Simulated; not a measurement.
# Sc3OsC4, PBE with spin-orbit coupling: a self-consistent calculation at fixed positions

Program: an electronic-structure code (development build), plane waves with its own PAW datasets. The cell is strained, with displaced atoms. It was generated, and needn't be a real material.

## Input

Lengths are in Å, energies in eV and positions fractional. Keys for the starting density, mixing and convergence are left out.

```yaml
crystal:
  lattice:
    - [-0.11377, 4.436959, -0.083714]
    - [3.396575, -0.084503, 0.015625]
    - [1.612385, 2.291696, -6.409748]
  atoms:
    - { symbol: Sc, position: [0.488483, 0.002494, 0.993468] }
    - { symbol: Sc, position: [0.198598, 0.193784, 0.616364] }
    - { symbol: Sc, position: [0.819814, 0.827292, 0.377734] }
    - { symbol: Os, position: [0.997291, 0.510026, 0.001466] }
    - { symbol: C, position: [0.540475, 0.357845, 0.255596] }
    - { symbol: C, position: [0.227724, 0.377098, 0.246641] }
    - { symbol: C, position: [0.466362, 0.618029, 0.746788] }
    - { symbol: C, position: [0.791218, 0.624289, 0.754738] }
kpoints:
  mp_grid: { grid: [4, 6, 3], shift: [0.5, 0.0, 0.0] }
magnetization:
  noncollinear: true
  spin_orbit: true
scf:
  occupations: { method: fermi_dirac }
hamiltonian:
  pseudopotentials: { kind: paw_fr }
  xc: pbe
basis:
  ecutwfc: 420
```

## Result

- Free energy: -18828.3218 eV per cell, -2353.5402 eV per atom (its zero depends on the PAW datasets)
- Energy extrapolated to zero smearing: -18828.2726 eV per cell
- Valence electrons: 65
- k-points at the start of the run: 36
- Spin: spinor wavefunctions, with every site's spin moment under 0.01 μB

Electrons near each atom are the smooth valence density's integral over a sphere (radii in Å: Sc 1.40, Os 1.40, C 1.06). The spheres may overlap, only waves up to 11 Å⁻¹ are summed, and the values aren't ionic charges.

| Atom | Electrons |
|---|---|
| Sc 1 | 10.00 |
| Sc 2 | 9.77 |
| Sc 3 | 9.76 |
| Os 4 | 15.11 |
| C 5 | 4.16 |
| C 6 | 4.15 |
| C 7 | 4.09 |
| C 8 | 4.08 |

Long-wave Fourier components of the smooth valence density, as its integral over the cell times exp(-iG·r), in electrons:

| h k l | d, Å | Re | Im |
|---|---|---|---|
| 0 0 1 | 6.372 | 9.56 | 0.01 |
| 1 0 1 | 4.233 | 5.36 | -0.73 |
| 1 0 0 | 4.138 | 5.08 | -0.68 |
| 0 1 0 | 3.285 | -4.63 | -0.12 |
| 0 1 1 | 3.273 | -5.91 | 0.46 |
| 0 0 2 | 3.186 | 7.32 | 0.52 |
| 1 0 2 | 3.124 | -5.44 | -0.88 |
| 1 0 -1 | 3.012 | -5.12 | 0.69 |
| 1 -1 0 | 2.762 | 2.17 | -1.42 |
| 0 1 -1 | 2.661 | -6.59 | 1.26 |
| 0 1 2 | 2.641 | -6.25 | 1.48 |
| 1 1 1 | 2.631 | 2.13 | -1.35 |
| 1 -1 1 | 2.561 | -20.8 | -1.29 |
| 1 -1 -1 | 2.507 | -20.7 | -0.96 |

This state isn't known to be the ground state.
